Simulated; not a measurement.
# S8Ta2B2, a composed functional: a self-consistent calculation at fixed positions

Program: an electronic-structure code (development build), plane waves with its own PAW datasets. The cell is a known structure type with other elements put in, then strained and with its atoms displaced. It was generated, and needn't be a real material.

## Input

Lengths are in Å, energies in eV and positions fractional. Keys for the starting density, mixing and convergence are left out.

```yaml
crystal:
  lattice:
    - [-3.895536, 3.901133, 3.388004]
    - [3.966833, -3.937511, 3.509949]
    - [3.94079, 3.982765, -3.429202]
  atoms:
    - { symbol: S, position: [0.491117, 0.323983, 0.175069] }
    - { symbol: S, position: [0.074695, 0.399966, 0.326731] }
    - { symbol: S, position: [0.139802, 0.309554, 0.8189] }
    - { symbol: S, position: [0.077936, 0.740354, 0.672279] }
    - { symbol: S, position: [0.251618, 0.925838, 0.329619] }
    - { symbol: S, position: [0.676303, 0.510928, 0.834121] }
    - { symbol: S, position: [0.604232, 0.924737, 0.669151] }
    - { symbol: S, position: [0.676877, 0.844438, 0.16531] }
    - { symbol: Ta, position: [0.006675, 0.002324, 0.000703] }
    - { symbol: Ta, position: [0.742782, 0.244791, 0.503025] }
    - { symbol: B, position: [0.496379, 0.49798, 0.995932] }
    - { symbol: B, position: [0.252271, 0.753941, 0.502828] }
kpoints:
  mp_grid: { grid: [4, 4, 3], shift: [0.0, 0.5, 0.5] }
magnetization:
  spin_polarized: false
scf:
  occupations: { method: gaussian, width: 0.243 }
  lower_state_search: "off"
hamiltonian:
  pseudopotentials: { kind: paw }
  xc: { exchange: slater, correlation: pbe }
basis:
  ecutwfc: 420
```

## Result

- Free energy: -26316.3732 eV per cell, -2193.0311 eV per atom (its zero depends on the PAW datasets)
- Energy extrapolated to zero smearing: -26316.3677 eV per cell
- Valence electrons: 80
- k-points at the start of the run: 24
- Spin: not polarised

Electrons near each atom are the smooth valence density's integral over a sphere (radii in Å: S 1.32, Ta 1.40, B 1.15). The spheres may overlap, only waves up to 11 Å⁻¹ are summed, and the values aren't ionic charges.

| Atom | Electrons |
|---|---|
| S 1 | 5.46 |
| S 2 | 5.40 |
| S 3 | 5.46 |
| S 4 | 5.50 |
| S 5 | 5.49 |
| S 6 | 5.53 |
| S 7 | 5.48 |
| S 8 | 5.46 |
| Ta 9 | 11.00 |
| Ta 10 | 10.96 |
| B 11 | 3.67 |
| B 12 | 3.67 |

Long-wave Fourier components of the smooth valence density, as its integral over the cell times exp(-iG·r), in electrons:

| h k l | d, Å | Re | Im |
|---|---|---|---|
| 0 0 1 | 5.615 | -0.06 | 0.30 |
| 1 -1 0 | 5.550 | 0.54 | -0.08 |
| 0 1 0 | 5.251 | 6.59 | -6.15 |
| 0 1 -1 | 5.218 | 5.69 | 6.02 |
| 1 0 0 | 5.163 | 5.93 | 5.64 |
| 1 0 -1 | 5.145 | 6.81 | -6.20 |
| 1 -1 -1 | 3.953 | 27.1 | 0.03 |
| 1 -1 1 | 3.942 | 26.3 | -0.53 |
| 1 1 -1 | 3.448 | -0.34 | -1.40 |
| 0 1 1 | 3.174 | 0.40 | 0.77 |
| 1 -2 0 | 3.163 | 0.31 | -0.31 |
| 1 -2 1 | 3.153 | 0.42 | 0.47 |
| 0 1 -2 | 3.153 | 1.15 | -0.14 |
| 1 0 1 | 3.152 | 0.57 | -0.38 |

This state isn't known to be the ground state.
